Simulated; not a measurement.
# Ba8I8F8, r2SCAN: a self-consistent calculation at fixed positions

Program: an electronic-structure code (development build), plane waves with its own PAW datasets. The cell is a slab in vacuum. It was generated, and needn't be a real material.

## Input

Lengths are in Å, energies in eV and positions fractional. Keys for the starting density, mixing and convergence are left out.

```yaml
crystal:
  lattice:
    - [9.571187, 0.0, 0.0]
    - [-0.20779, 4.729514, 0.0]
    - [0.0, 0.0, 25.855022]
  atoms:
    - { symbol: Ba, position: [0.150801, 0.227606, 0.011895] }
    - { symbol: Ba, position: [0.912381, 0.272577, 0.165707] }
    - { symbol: Ba, position: [0.652541, 0.265678, 0.3216] }
    - { symbol: Ba, position: [0.409698, 0.265024, 0.480081] }
    - { symbol: Ba, position: [0.77419, 0.787002, 0.03736] }
    - { symbol: Ba, position: [0.525743, 0.800078, 0.19684] }
    - { symbol: Ba, position: [0.2805, 0.775945, 0.355564] }
    - { symbol: Ba, position: [0.01995, 0.756354, 0.504125] }
    - { symbol: I, position: [0.509029, 0.258279, 0.088512] }
    - { symbol: I, position: [0.286264, 0.265798, 0.249356] }
    - { symbol: I, position: [0.018886, 0.284764, 0.398545] }
    - { symbol: I, position: [0.773914, 0.274056, 0.562014] }
    - { symbol: I, position: [0.18077, 0.774532, 0.115355] }
    - { symbol: I, position: [0.91221, 0.746873, 0.273693] }
    - { symbol: I, position: [0.651067, 0.76421, 0.429741] }
    - { symbol: I, position: [0.419583, 0.816998, 0.587287] }
    - { symbol: F, position: [0.768072, 0.774646, 0.140425] }
    - { symbol: F, position: [0.555794, 0.760208, 0.29548] }
    - { symbol: F, position: [0.277658, 0.791472, 0.452827] }
    - { symbol: F, position: [0.04632, 0.7775, 0.60897] }
    - { symbol: F, position: [0.900482, 0.20538, 0.068346] }
    - { symbol: F, position: [0.629699, 0.257443, 0.22186] }
    - { symbol: F, position: [0.393933, 0.228603, 0.378168] }
    - { symbol: F, position: [0.163676, 0.268731, 0.529976] }
kpoints:
  mp_grid: { grid: [2, 4, 1], shift: [0.0, 0.0, 0.0] }
magnetization:
  spin_polarized: false
scf:
  occupations: { method: fermi_dirac }
  lower_state_search: "off"
hamiltonian:
  pseudopotentials: { kind: paw }
  xc: r2scan
basis:
  ecutwfc: 500
```

## Result

- Free energy: -114459.2672 eV per cell, -4769.1361 eV per atom (its zero depends on the PAW datasets)
- Energy extrapolated to zero smearing: -114459.1165 eV per cell
- Valence electrons: 272
- k-points at the start of the run: 6
- Spin: not polarised

Electrons near each atom are the smooth valence density's integral over a sphere (radii in Å: Ba 1.40, I 1.40, F 0.96). The spheres may overlap, only waves up to 11 Å⁻¹ are summed, and the values aren't ionic charges.

| Atom | Electrons |
|---|---|
| Ba 1 | 7.29 |
| Ba 2 | 7.29 |
| Ba 3 | 7.32 |
| Ba 4 | 7.32 |
| Ba 5 | 7.31 |
| Ba 6 | 7.35 |
| Ba 7 | 7.34 |
| Ba 8 | 7.28 |
| I 9 | 15.14 |
| I 10 | 15.16 |
| I 11 | 15.15 |
| I 12 | 14.98 |
| I 13 | 15.14 |
| I 14 | 15.14 |
| I 15 | 15.15 |
| I 16 | 14.95 |
| F 17 | 6.71 |
| F 18 | 6.73 |
| F 19 | 6.73 |
| F 20 | 6.55 |
| F 21 | 6.74 |
| F 22 | 6.74 |
| F 23 | 6.74 |
| F 24 | 6.68 |

Long-wave Fourier components of the smooth valence density, as its integral over the cell times exp(-iG·r), in electrons:

| h k l | d, Å | Re | Im |
|---|---|---|---|
| 0 0 1 | 25.855 | -51.0 | -117 |
| 0 0 2 | 12.928 | 31.8 | -35.1 |
| 1 0 0 | 9.562 | -5.34 | -2.12 |
| 1 0 1 | 8.968 | 10.1 | 14.5 |
| 1 0 -1 | 8.968 | 3.36 | 0.14 |
| 0 0 3 | 8.618 | -13.3 | -5.80 |
| 1 0 2 | 7.688 | 14.0 | -6.35 |
| 1 0 -2 | 7.688 | 4.15 | -5.30 |
| 0 0 4 | 6.464 | -10.0 | -36.7 |
| 1 0 3 | 6.402 | -1.53 | -3.12 |
| 1 0 -3 | 6.402 | 6.85 | 2.89 |
| 1 0 4 | 5.355 | 9.64 | 2.14 |
| 1 0 -4 | 5.355 | -1.31 | 2.83 |
| 0 0 5 | 5.171 | 8.08 | -13.2 |

This state isn't known to be the ground state.
